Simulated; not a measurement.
# HgF2, a composed functional: a self-consistent calculation at fixed positions

Program: an electronic-structure code (development build), plane waves with its own PAW datasets. The cell is strained, with displaced atoms. It was generated, and needn't be a real material.

## Input

Lengths are in Å, energies in eV and positions fractional. Keys for the starting density, mixing and convergence are left out.

```yaml
crystal:
  lattice:
    - [-0.005366, 2.803016, 2.866576]
    - [2.780991, 0.041385, 2.819826]
    - [2.835894, 2.811168, -0.013518]
  atoms:
    - { symbol: Hg, position: [0.031671, 0.985882, 0.979602] }
    - { symbol: F, position: [0.29457, 0.267307, 0.220534] }
    - { symbol: F, position: [0.713977, 0.772862, 0.740603] }
kpoints:
  mp_grid: { grid: [3, 4, 3], shift: [0, 0, 0] }
magnetization:
  spin_polarized: false
scf:
  occupations: { method: fermi_dirac }
hamiltonian:
  pseudopotentials: { kind: paw }
  xc: { exchange: pbesol, correlation: pbesol, exx: { coeff: 0.323 } }
basis:
  ecutwfc: 420
```

## Result

The hybrid ran on the mesh above. Its free energy and density were then corrected to a 6×6×6 mesh, by adding the change that a PBEsol run showed between the two meshes.

- Free energy: -15325.8831 eV per cell, -5108.6277 eV per atom (its zero depends on the PAW datasets)
- Valence electrons: 34
- k-points at the start of the run: 19
- Spin: not polarised

Electrons near each atom are the smooth valence density's integral over a sphere (radii in Å: Hg 1.40, F 0.96). The spheres may overlap, only waves up to 11 Å⁻¹ are summed, and the values aren't ionic charges.

| Atom | Electrons |
|---|---|
| Hg 1 | 18.21 |
| F 2 | 6.70 |
| F 3 | 6.70 |

Long-wave Fourier components of the smooth valence density, as its integral over the cell times exp(-iG·r), in electrons:

| h k l | d, Å | Re | Im |
|---|---|---|---|
| 0 0 1 | 3.280 | 13.9 | 1.79 |
| 1 0 0 | 3.267 | 10.2 | -2.54 |
| 1 1 1 | 3.260 | 15.2 | 0.17 |
| 0 1 0 | 3.196 | 13.2 | 1.12 |
| 1 1 0 | 2.849 | 1.57 | 0.28 |
| 0 1 1 | 2.810 | 0.94 | 2.59 |
| 1 0 1 | 2.786 | 1.36 | -1.82 |
| 1 0 -1 | 2.023 | 15.2 | -3.73 |
| 2 1 1 | 2.004 | 15.1 | -1.85 |
| 1 1 2 | 1.996 | 15.6 | 1.86 |
| 0 1 -1 | 1.980 | 15.4 | -2.24 |
| 1 2 1 | 1.980 | 15.4 | -0.38 |
| 1 -1 0 | 1.961 | 14.9 | -1.45 |
| 2 1 0 | 1.726 | 8.85 | -2.42 |

This state isn't known to be the ground state.
